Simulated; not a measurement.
# RuHf, revPBE: a self-consistent calculation at fixed positions

Program: an electronic-structure code (development build), plane waves with its own PAW datasets. The cell is a known structure type with other elements put in, at an estimated volume. It was generated, and needn't be a real material.

## Input

Lengths are in Å, energies in eV and positions fractional. Keys for the starting density, mixing and convergence are left out.

```yaml
crystal:
  lattice:
    - [3.209522, 0.0, 0.0]
    - [0.0, 3.209522, 0.0]
    - [0.0, 0.0, 3.209522]
  atoms:
    - { symbol: Ru, position: [0.5, 0.5, 0.5] }
    - { symbol: Hf, position: [0.0, 0.0, 0.0] }
kpoints:
  mp_grid: { grid: [6, 6, 6], shift: [0.5, 0.5, 0.5] }
magnetization:
  spin_polarized: false
scf:
  occupations: { method: fermi_dirac }
  lower_state_search: "off"
hamiltonian:
  pseudopotentials: { kind: paw }
  xc: revpbe
basis:
  ecutwfc: 420
```

## Result

- Free energy: -21615.5797 eV per cell, -10807.7898 eV per atom (its zero depends on the PAW datasets)
- Energy extrapolated to zero smearing: -21615.5659 eV per cell
- Valence electrons: 42
- k-points at the start of the run: 10
- Spin: not polarised

Electrons near each atom are the smooth valence density's integral over a sphere (radii in Å: Ru 1.40, Hf 1.40). The spheres may overlap, only waves up to 11 Å⁻¹ are summed, and the values aren't ionic charges.

| Atom | Electrons |
|---|---|
| Ru 1 | 15.35 |
| Hf 2 | 24.20 |

Long-wave Fourier components of the smooth valence density, as its integral over the cell times exp(-iG·r), in electrons:

| h k l | d, Å | Re | Im |
|---|---|---|---|
| 0 0 1 | 3.209 | 7.87 | 0.00 |
| 0 1 0 | 3.209 | 7.87 | 0.00 |
| 1 0 0 | 3.209 | 7.87 | 0.00 |
| 0 1 1 | 2.269 | 20.8 | 0.00 |
| 0 1 -1 | 2.269 | 20.8 | 0.00 |
| 1 0 1 | 2.269 | 20.8 | 0.00 |
| 1 0 -1 | 2.269 | 20.8 | 0.00 |
| 1 1 0 | 2.269 | 20.8 | 0.00 |
| 1 -1 0 | 2.269 | 20.8 | 0.00 |
| 1 1 1 | 1.853 | 6.08 | 0.00 |
| 1 1 -1 | 1.853 | 6.08 | 0.00 |
| 1 -1 1 | 1.853 | 6.08 | 0.00 |
| 1 -1 -1 | 1.853 | 6.08 | 0.00 |
| 0 0 2 | 1.605 | 12.5 | 0.00 |

This state isn't known to be the ground state.
